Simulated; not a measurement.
# Pd2Rh2, PBEsol: a self-consistent calculation at fixed positions

Program: an electronic-structure code (development build), plane waves with its own PAW datasets. The cell is a known structure type with other elements put in, at an estimated volume. It was generated, and needn't be a real material.

## Input

Lengths are in Å, energies in eV and positions fractional. Keys for the starting density, mixing and convergence are left out.

```yaml
crystal:
  lattice:
    - [2.94282387, 0.0, 0.0]
    - [-0.6577851, 4.71745689, 0.0]
    - [0.0, 0.0, 4.19038777]
  atoms:
    - { symbol: Pd, position: [0.5887, 0.2816, 0.25] }
    - { symbol: Pd, position: [0.4113, 0.7184, 0.75] }
    - { symbol: Rh, position: [0.0387, 0.1748, 0.75] }
    - { symbol: Rh, position: [0.9613, 0.8252, 0.25] }
kpoints:
  mp_grid: { grid: [6, 4, 4], shift: [0.0, 0.0, 0.0] }
magnetization:
  spin_polarized: false
scf:
  occupations: { method: methfessel_paxton, width: 0.1555 }
hamiltonian:
  pseudopotentials: { kind: paw }
  xc: pbesol
basis:
  ecutwfc: 420
```

## Result

- Free energy: -26489.3862 eV per cell, -6622.3465 eV per atom (its zero depends on the PAW datasets)
- Energy extrapolated to zero smearing: -26489.3869 eV per cell
- Valence electrons: 70
- k-points at the start of the run: 42
- Spin: not polarised

Electrons near each atom are the smooth valence density's integral over a sphere (radii in Å: Pd 1.40, Rh 1.40). The spheres may overlap, only waves up to 11 Å⁻¹ are summed, and the values aren't ionic charges.

| Atom | Electrons |
|---|---|
| Pd 1 | 17.48 |
| Pd 2 | 17.48 |
| Rh 3 | 16.37 |
| Rh 4 | 16.37 |

Long-wave Fourier components of the smooth valence density, as its integral over the cell times exp(-iG·r), in electrons:

| h k l | d, Å | Re | Im |
|---|---|---|---|
| 0 1 0 | 4.718 | 6.77 | 0.00 |
| 0 1 1 | 3.133 | -3.86 | 0.00 |
| 0 1 -1 | 3.133 | 3.86 | 0.00 |
| 1 0 0 | 2.915 | 0.94 | 0.00 |
| 1 -1 0 | 2.648 | 5.12 | 0.00 |
| 1 0 1 | 2.393 | 13.9 | 0.00 |
| 1 0 -1 | 2.393 | -13.9 | 0.00 |
| 0 2 0 | 2.359 | -26.7 | 0.00 |
| 1 1 0 | 2.339 | 16.2 | 0.00 |
| 1 -1 1 | 2.239 | -27.8 | 0.00 |
| 1 -1 -1 | 2.239 | 27.8 | 0.00 |
| 0 0 2 | 2.095 | -30.0 | 0.00 |
| 0 2 1 | 2.055 | 17.1 | 0.00 |
| 0 2 -1 | 2.055 | -17.1 | 0.00 |

This state isn't known to be the ground state.
